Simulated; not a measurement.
# B6Nd, r2SCAN: a self-consistent calculation at fixed positions

Program: an electronic-structure code (development build), plane waves with its own PAW datasets. The cell is a known structure type with other elements put in, at an estimated volume. It was generated, and needn't be a real material.

## Input

Lengths are in Å, energies in eV and positions fractional. Keys for the starting density, mixing and convergence are left out.

```yaml
crystal:
  lattice:
    - [4.27517784, 0.0, 0.0]
    - [0.0, 4.27517784, 0.0]
    - [0.0, 0.0, 4.27517784]
  atoms:
    - { symbol: B, position: [0.207, 0.5, 0.5] }
    - { symbol: B, position: [0.5, 0.207, 0.5] }
    - { symbol: B, position: [0.793, 0.5, 0.5] }
    - { symbol: B, position: [0.5, 0.793, 0.5] }
    - { symbol: B, position: [0.5, 0.5, 0.207] }
    - { symbol: B, position: [0.5, 0.5, 0.793] }
    - { symbol: Nd, position: [0.0, 0.0, 0.0], spin: 3.0 }
kpoints:
  mp_grid: { grid: [4, 4, 4], shift: [0.0, 0.0, 0.0] }
magnetization:
  spin_polarized: true
scf:
  occupations: { method: fermi_dirac }
hamiltonian:
  pseudopotentials: { kind: paw }
  xc: r2scan
basis:
  ecutwfc: 500
```

## Result

- Free energy: -8288.5099 eV per cell, -1184.0728 eV per atom (its zero depends on the PAW datasets)
- Energy extrapolated to zero smearing: -8288.4699 eV per cell
- Valence electrons: 32
- k-points at the start of the run: 36 (the crystal's symmetry wasn't imposed)
- Spin: collinear
- Total spin moment of the cell: about 3.6 μB

Electrons near each atom are the smooth valence density's integral over a sphere (radii in Å: B 1.15, Nd 1.40). The spheres may overlap, only waves up to 11 Å⁻¹ are summed, and the values aren't ionic charges. The spin moments are the program's own, from other spheres that don't overlap.

| Atom | Electrons | Spin moment, μB |
|---|---|---|
| B 1 | 3.43 | 0.00 |
| B 2 | 3.43 | 0.00 |
| B 3 | 3.43 | 0.00 |
| B 4 | 3.43 | 0.00 |
| B 5 | 3.43 | 0.00 |
| B 6 | 3.43 | 0.00 |
| Nd 7 | 11.48 | 3.52 |

Long-wave Fourier components of the smooth valence density, as its integral over the cell times exp(-iG·r), in electrons:

| h k l | d, Å | Re | Im |
|---|---|---|---|
| 0 0 1 | 4.275 | 2.02 | 0.00 |
| 0 1 0 | 4.275 | 2.02 | 0.00 |
| 1 0 0 | 4.275 | 2.02 | 0.00 |
| 0 1 1 | 3.023 | 8.00 | 0.00 |
| 0 1 -1 | 3.023 | 7.99 | 0.00 |
| 1 0 1 | 3.023 | 8.00 | 0.00 |
| 1 0 -1 | 3.023 | 7.99 | 0.00 |
| 1 1 0 | 3.023 | 8.00 | 0.00 |
| 1 -1 0 | 3.023 | 7.99 | 0.00 |
| 1 1 1 | 2.468 | 6.70 | 0.00 |
| 1 1 -1 | 2.468 | 6.70 | 0.00 |
| 1 -1 1 | 2.468 | 6.70 | 0.00 |
| 1 -1 -1 | 2.468 | 6.70 | 0.00 |
| 0 0 2 | 2.138 | 5.32 | 0.00 |

This state isn't known to be the ground state. An open f shell has many self-consistent states, and a run often ends in a higher one.
